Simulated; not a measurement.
# PbFeNi6, PBE: a self-consistent calculation at fixed positions

Program: an electronic-structure code (development build), plane waves with its own PAW datasets. The cell is a known structure type with other elements put in, at an estimated volume. It was generated, and needn't be a real material.

## Input

Lengths are in Å, energies in eV and positions fractional. Keys for the starting density, mixing and convergence are left out.

```yaml
crystal:
  lattice:
    - [2.592226, 4.489865, 0.0]
    - [-2.592226, 4.489865, 0.0]
    - [0.0, -2.99324, 4.643786]
  atoms:
    - { symbol: Pb, position: [0.5, 0.5, 0.5] }
    - { symbol: Fe, position: [0.0, 0.0, 0.0] }
    - { symbol: Ni, position: [0.239, 0.619, 0.76] }
    - { symbol: Ni, position: [0.902, 0.239, 0.76] }
    - { symbol: Ni, position: [0.619, 0.902, 0.76] }
    - { symbol: Ni, position: [0.761, 0.381, 0.24] }
    - { symbol: Ni, position: [0.098, 0.761, 0.24] }
    - { symbol: Ni, position: [0.381, 0.098, 0.24] }
kpoints:
  mp_grid: { grid: [4, 4, 4], shift: [0.0, 0.0, 0.0] }
magnetization:
  spin_polarized: false
scf:
  occupations: { method: fermi_dirac, width: 0.0314 }
  lower_state_search: "off"
hamiltonian:
  pseudopotentials: { kind: paw }
  xc: pbe
basis:
  ecutwfc: 420
```

## Result

- Free energy: -51406.8386 eV per cell, -6425.8548 eV per atom (its zero depends on the PAW datasets)
- Energy extrapolated to zero smearing: -51406.8042 eV per cell
- Valence electrons: 138
- k-points at the start of the run: 14
- Spin: not polarised

Electrons near each atom are the smooth valence density's integral over a sphere (radii in Å: Pb 1.40, Fe 1.40, Ni 1.38). The spheres may overlap, only waves up to 11 Å⁻¹ are summed, and the values aren't ionic charges.

| Atom | Electrons |
|---|---|
| Pb 1 | 13.95 |
| Fe 2 | 18.63 |
| Ni 3 | 18.31 |
| Ni 4 | 18.31 |
| Ni 5 | 18.31 |
| Ni 6 | 18.31 |
| Ni 7 | 18.31 |
| Ni 8 | 18.31 |

Long-wave Fourier components of the smooth valence density, as its integral over the cell times exp(-iG·r), in electrons:

| h k l | d, Å | Re | Im |
|---|---|---|---|
| 0 0 1 | 4.644 | 9.24 | 0.00 |
| 0 1 0 | 4.273 | 8.13 | 0.00 |
| 1 1 -1 | 4.273 | 8.13 | 0.00 |
| 1 0 0 | 4.273 | 8.13 | 0.00 |
| 0 1 -1 | 3.774 | 30.0 | 0.00 |
| 1 1 0 | 3.774 | 30.0 | 0.00 |
| 1 0 -1 | 3.774 | 30.0 | 0.00 |
| 0 1 1 | 2.752 | 11.0 | 0.00 |
| 1 0 1 | 2.752 | 11.0 | 0.00 |
| 1 1 -2 | 2.752 | 11.0 | 0.00 |
| 1 2 -1 | 2.592 | -19.8 | 0.00 |
| 1 -1 0 | 2.592 | -19.8 | 0.00 |
| 2 1 -1 | 2.592 | -19.8 | 0.00 |
| 0 1 -2 | 2.368 | 1.37 | 0.00 |

This state isn't known to be the ground state.
